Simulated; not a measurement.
# Ge2YbRu2, PBE +U: a self-consistent calculation at fixed positions

Program: an electronic-structure code (development build), plane waves with its own PAW datasets. The cell is a known structure type with other elements put in, then strained and with its atoms displaced. It was generated, and needn't be a real material.

## Input

Lengths are in Å, energies in eV and positions fractional. Keys for the starting density, mixing and convergence are left out.

```yaml
crystal:
  lattice:
    - [0.000614, 4.199351, -0.089217]
    - [4.178659, 0.000614, 0.02663]
    - [2.058591, 2.203991, -4.894414]
  atoms:
    - { symbol: Ge, position: [0.3416, 0.396774, 0.215775] }
    - { symbol: Ge, position: [0.623971, 0.590522, 0.757104] }
    - { symbol: Yb, position: [0.972425, 0.94098, 0.015145] }
    - { symbol: Ru, position: [0.742177, 0.261016, 0.497723] }
    - { symbol: Ru, position: [0.284026, 0.731959, 0.505168] }
kpoints:
  mp_grid: { grid: [5, 5, 4], shift: [0.5, 0.0, 0.0] }
magnetization:
  spin_polarized: true
scf:
  occupations: { method: gaussian, width: 0.0114 }
hamiltonian:
  pseudopotentials: { kind: paw }
  xc: pbe
  hubbard:
    projectors: all-electron-ortho-atomic
    sites:
      - { species: Ru, l: d, u_eff: 2.73 }
      - { species: Yb, l: f, u_eff: 5.06 }
basis:
  ecutwfc: 420
```

## Result

- Free energy: -34138.1991 eV per cell, -6827.6398 eV per atom (its zero depends on the PAW datasets)
- Energy extrapolated to zero smearing: -34138.1990 eV per cell
- Valence electrons: 84
- k-points at the start of the run: 51
- Spin: collinear
- Total spin moment of the cell: about -0.1 μB

Electrons near each atom are the smooth valence density's integral over a sphere (radii in Å: Ge 1.40, Yb 1.40, Ru 1.40). The spheres may overlap, only waves up to 11 Å⁻¹ are summed, and the values aren't ionic charges. The spin moments are the program's own, from other spheres that don't overlap.

| Atom | Electrons | Spin moment, μB |
|---|---|---|
| Ge 1 | 13.54 | 0.00 |
| Ge 2 | 13.70 | 0.00 |
| Yb 3 | 22.19 | 0.00 |
| Ru 4 | 15.46 | -0.03 |
| Ru 5 | 15.38 | -0.04 |

Long-wave Fourier components of the smooth valence density, as its integral over the cell times exp(-iG·r), in electrons:

| h k l | d, Å | Re | Im |
|---|---|---|---|
| 0 0 1 | 4.859 | -3.01 | -1.44 |
| 1 0 1 | 3.914 | 4.03 | -2.46 |
| 0 1 0 | 3.857 | -2.67 | 6.04 |
| 0 1 1 | 3.821 | 4.98 | 3.30 |
| 1 0 0 | 3.794 | 1.65 | 1.99 |
| 1 1 1 | 2.962 | 14.3 | 13.0 |
| 1 -1 0 | 2.960 | 15.9 | 0.01 |
| 1 0 2 | 2.619 | 19.2 | 2.06 |
| 0 1 -1 | 2.576 | 23.3 | 6.43 |
| 1 -1 1 | 2.573 | 37.1 | -5.06 |
| 1 1 2 | 2.553 | 33.3 | 4.86 |
| 0 1 2 | 2.545 | 24.8 | 5.00 |
| 1 0 -1 | 2.513 | 27.7 | 4.03 |
| 1 1 0 | 2.506 | 29.8 | 6.76 |

This state isn't known to be the ground state.
